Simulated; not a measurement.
# Pr4Cu4S8, PBE: a self-consistent calculation at fixed positions

Program: an electronic-structure code (development build), plane waves with its own PAW datasets. The cell is a slab in vacuum. It was generated, and needn't be a real material.

## Input

Lengths are in Å, energies in eV and positions fractional. Keys for the starting density, mixing and convergence are left out.

```yaml
crystal:
  lattice:
    - [6.582018, 0.0, 0.0]
    - [-0.04984, -7.211849, 0.0]
    - [0.0, 0.0, 19.439743]
  atoms:
    - { symbol: Pr, position: [0.780471, 0.93514, 0.122559] }
    - { symbol: Pr, position: [0.159521, 0.487771, 0.161046] }
    - { symbol: Pr, position: [0.030564, 0.026724, 0.343461] }
    - { symbol: Pr, position: [0.692258, 0.56735, 0.299999] }
    - { symbol: Cu, position: [0.326999, 0.838796, 0.199844] }
    - { symbol: Cu, position: [0.581921, 0.328104, 0.067202] }
    - { symbol: Cu, position: [0.469527, 0.156224, 0.23628] }
    - { symbol: Cu, position: [0.379172, 0.679885, 0.026434] }
    - { symbol: S, position: [0.277494, 0.423042, 0.304481] }
    - { symbol: S, position: [0.508977, 0.883202, 0.335577] }
    - { symbol: S, position: [0.553495, 0.59652, 0.141629] }
    - { symbol: S, position: [0.354267, 0.118938, 0.125025] }
    - { symbol: S, position: [0.980432, 0.750441, 0.23236] }
    - { symbol: S, position: [0.910874, 0.295508, 0.042619] }
    - { symbol: S, position: [0.82018, 0.273787, 0.204326] }
    - { symbol: S, position: [0.072425, 0.744936, 0.041137] }
kpoints:
  mp_grid: { grid: [3, 3, 1], shift: [0.5, 0.0, 0.0] }
magnetization:
  spin_polarized: false
scf:
  occupations: { method: fermi_dirac }
  lower_state_search: "off"
hamiltonian:
  pseudopotentials: { kind: paw }
  xc: pbe
basis:
  ecutwfc: 420
```

## Result

- Free energy: -61465.3162 eV per cell, -3841.5823 eV per atom (its zero depends on the PAW datasets)
- Energy extrapolated to zero smearing: -61464.2852 eV per cell
- Valence electrons: 176
- k-points at the start of the run: 5
- Spin: not polarised

Electrons near each atom are the smooth valence density's integral over a sphere (radii in Å: Pr 1.40, Cu 1.40, S 1.32). The spheres may overlap, only waves up to 11 Å⁻¹ are summed, and the values aren't ionic charges.

| Atom | Electrons |
|---|---|
| Pr 1 | 10.31 |
| Pr 2 | 10.42 |
| Pr 3 | 10.32 |
| Pr 4 | 10.43 |
| Cu 5 | 18.38 |
| Cu 6 | 18.47 |
| Cu 7 | 18.38 |
| Cu 8 | 18.38 |
| S 9 | 5.20 |
| S 10 | 5.20 |
| S 11 | 5.36 |
| S 12 | 5.31 |
| S 13 | 5.50 |
| S 14 | 5.17 |
| S 15 | 5.29 |
| S 16 | 5.33 |

Long-wave Fourier components of the smooth valence density, as its integral over the cell times exp(-iG·r), in electrons:

| h k l | d, Å | Re | Im |
|---|---|---|---|
| 0 0 1 | 19.440 | 65.0 | -124 |
| 0 0 2 | 9.720 | -31.0 | -50.9 |
| 0 1 0 | 7.212 | -0.45 | 7.50 |
| 0 1 1 | 6.761 | -13.4 | -3.90 |
| 0 1 -1 | 6.761 | -16.4 | 13.4 |
| 1 0 0 | 6.582 | -37.7 | -15.0 |
| 0 0 3 | 6.480 | 6.38 | -4.73 |
| 1 0 1 | 6.234 | -33.3 | 17.6 |
| 1 0 -1 | 6.234 | -12.3 | -31.3 |
| 0 1 2 | 5.792 | -21.1 | 10.8 |
| 0 1 -2 | 5.792 | -18.3 | -2.96 |
| 1 0 2 | 5.450 | -2.12 | 25.8 |
| 1 0 -2 | 5.450 | 8.39 | -12.6 |
| 1 -1 0 | 4.878 | -18.2 | -9.48 |

This state isn't known to be the ground state.
